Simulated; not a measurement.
# K4HgP2, r2SCAN: a self-consistent calculation at fixed positions

Program: an electronic-structure code (development build), plane waves with its own PAW datasets. The cell is strained, with displaced atoms. It was generated, and needn't be a real material.

## Input

Lengths are in Å, energies in eV and positions fractional. Keys for the starting density, mixing and convergence are left out.

```yaml
crystal:
  lattice:
    - [2.81985, 4.918857, -0.110109]
    - [-2.905859, 4.968514, -0.060438]
    - [-0.050091, -3.45192, 9.200693]
  atoms:
    - { symbol: K, position: [0.398744, 0.375634, 0.163817] }
    - { symbol: K, position: [0.60437, 0.612863, 0.831994] }
    - { symbol: Hg, position: [0.012142, 0.993022, 0.999094] }
    - { symbol: P, position: [0.085469, 0.080847, 0.265313] }
    - { symbol: P, position: [0.917311, 0.900801, 0.734423] }
    - { symbol: K, position: [0.196407, 0.213121, 0.62518] }
    - { symbol: K, position: [0.800393, 0.777448, 0.374118] }
kpoints:
  mp_grid: { grid: [4, 4, 2], shift: [0.5, 0.5, 0.5] }
magnetization:
  spin_polarized: false
scf:
  occupations: { method: fermi_dirac }
  lower_state_search: "off"
hamiltonian:
  pseudopotentials: { kind: paw }
  xc: r2scan
basis:
  ecutwfc: 500
```

## Result

- Free energy: -21519.4853 eV per cell, -3074.2122 eV per atom (its zero depends on the PAW datasets)
- Energy extrapolated to zero smearing: -21519.4851 eV per cell
- Valence electrons: 66
- k-points at the start of the run: 16
- Spin: not polarised

Electrons near each atom are the smooth valence density's integral over a sphere (radii in Å: K 1.40, Hg 1.40, P 1.39). The spheres may overlap, only waves up to 11 Å⁻¹ are summed, and the values aren't ionic charges.

| Atom | Electrons |
|---|---|
| K 1 | 7.83 |
| K 2 | 7.83 |
| Hg 3 | 18.72 |
| P 4 | 4.36 |
| P 5 | 4.38 |
| K 6 | 7.83 |
| K 7 | 7.83 |

Long-wave Fourier components of the smooth valence density, as its integral over the cell times exp(-iG·r), in electrons:

| h k l | d, Å | Re | Im |
|---|---|---|---|
| 0 0 1 | 9.139 | 14.7 | 0.18 |
| 0 1 0 | 4.910 | 15.5 | 0.81 |
| 1 1 -1 | 4.892 | 15.8 | -0.35 |
| 1 0 0 | 4.811 | 16.2 | -1.17 |
| 0 1 -1 | 4.694 | 11.1 | 0.56 |
| 1 0 -1 | 4.675 | 8.63 | -1.49 |
| 1 1 0 | 4.598 | 10.2 | -0.76 |
| 0 0 2 | 4.569 | 2.28 | 0.00 |
| 1 1 -2 | 4.075 | 5.93 | -0.62 |
| 0 1 1 | 4.031 | 6.38 | 0.17 |
| 1 0 1 | 3.934 | 5.63 | -0.99 |
| 1 0 -2 | 3.720 | 31.5 | -1.55 |
| 0 1 -2 | 3.695 | 32.3 | 0.60 |
| 1 1 1 | 3.609 | 31.7 | 0.29 |

This state isn't known to be the ground state.
